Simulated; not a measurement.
# Re2TbP2, PBE: a self-consistent calculation at fixed positions

Program: an electronic-structure code (development build), plane waves with its own PAW datasets. The cell is a known structure type with other elements put in, then strained and with its atoms displaced. It was generated, and needn't be a real material.

## Input

Lengths are in Å, energies in eV and positions fractional. Keys for the starting density, mixing and convergence are left out.

```yaml
crystal:
  lattice:
    - [-0.000886, 3.969323, 0.005073]
    - [3.970936, -0.000886, -0.00449]
    - [1.990456, 1.978081, -4.8088]
  atoms:
    - { symbol: Re, position: [0.736881, 0.271298, 0.493915] }
    - { symbol: Re, position: [0.258894, 0.712625, 0.510252] }
    - { symbol: Tb, position: [0.011903, 0.974414, 0.015608] }
    - { symbol: P, position: [0.36808, 0.341193, 0.268982] }
    - { symbol: P, position: [0.64988, 0.634648, 0.754061] }
kpoints:
  mp_grid: { grid: [5, 5, 4], shift: [0.0, 0.0, 0.5] }
magnetization:
  spin_polarized: false
scf:
  occupations: { method: methfessel_paxton, width: 0.0125 }
  lower_state_search: "off"
hamiltonian:
  pseudopotentials: { kind: paw }
  xc: pbe
basis:
  ecutwfc: 420
```

## Result

- Free energy: -33188.0967 eV per cell, -6637.6193 eV per atom (its zero depends on the PAW datasets)
- Energy extrapolated to zero smearing: -33188.0966 eV per cell
- Valence electrons: 59
- k-points at the start of the run: 50
- Spin: not polarised

Electrons near each atom are the smooth valence density's integral over a sphere (radii in Å: Re 1.40, Tb 1.40, P 1.39). The spheres may overlap, only waves up to 11 Å⁻¹ are summed, and the values aren't ionic charges.

| Atom | Electrons |
|---|---|
| Re 1 | 14.39 |
| Re 2 | 14.38 |
| Tb 3 | 17.05 |
| P 4 | 5.75 |
| P 5 | 5.51 |

Long-wave Fourier components of the smooth valence density, as its integral over the cell times exp(-iG·r), in electrons:

| h k l | d, Å | Re | Im |
|---|---|---|---|
| 0 0 1 | 4.809 | -8.60 | -1.18 |
| 0 1 1 | 3.673 | 12.2 | 0.94 |
| 1 0 0 | 3.672 | 8.81 | -0.85 |
| 0 1 0 | 3.667 | 6.51 | 1.73 |
| 1 0 1 | 3.666 | 11.9 | -1.83 |
| 1 -1 0 | 2.808 | -1.13 | -2.47 |
| 1 1 1 | 2.807 | -1.32 | -1.10 |
| 0 1 2 | 2.497 | 10.3 | -0.49 |
| 1 0 -1 | 2.497 | 12.0 | 0.26 |
| 0 1 -1 | 2.492 | 14.5 | 3.00 |
| 1 0 2 | 2.491 | 8.79 | -2.94 |
| 1 -1 -1 | 2.428 | 21.9 | -1.59 |
| 1 1 0 | 2.424 | 21.6 | 1.63 |
| 1 1 2 | 2.424 | 22.3 | -0.59 |

This state isn't known to be the ground state.
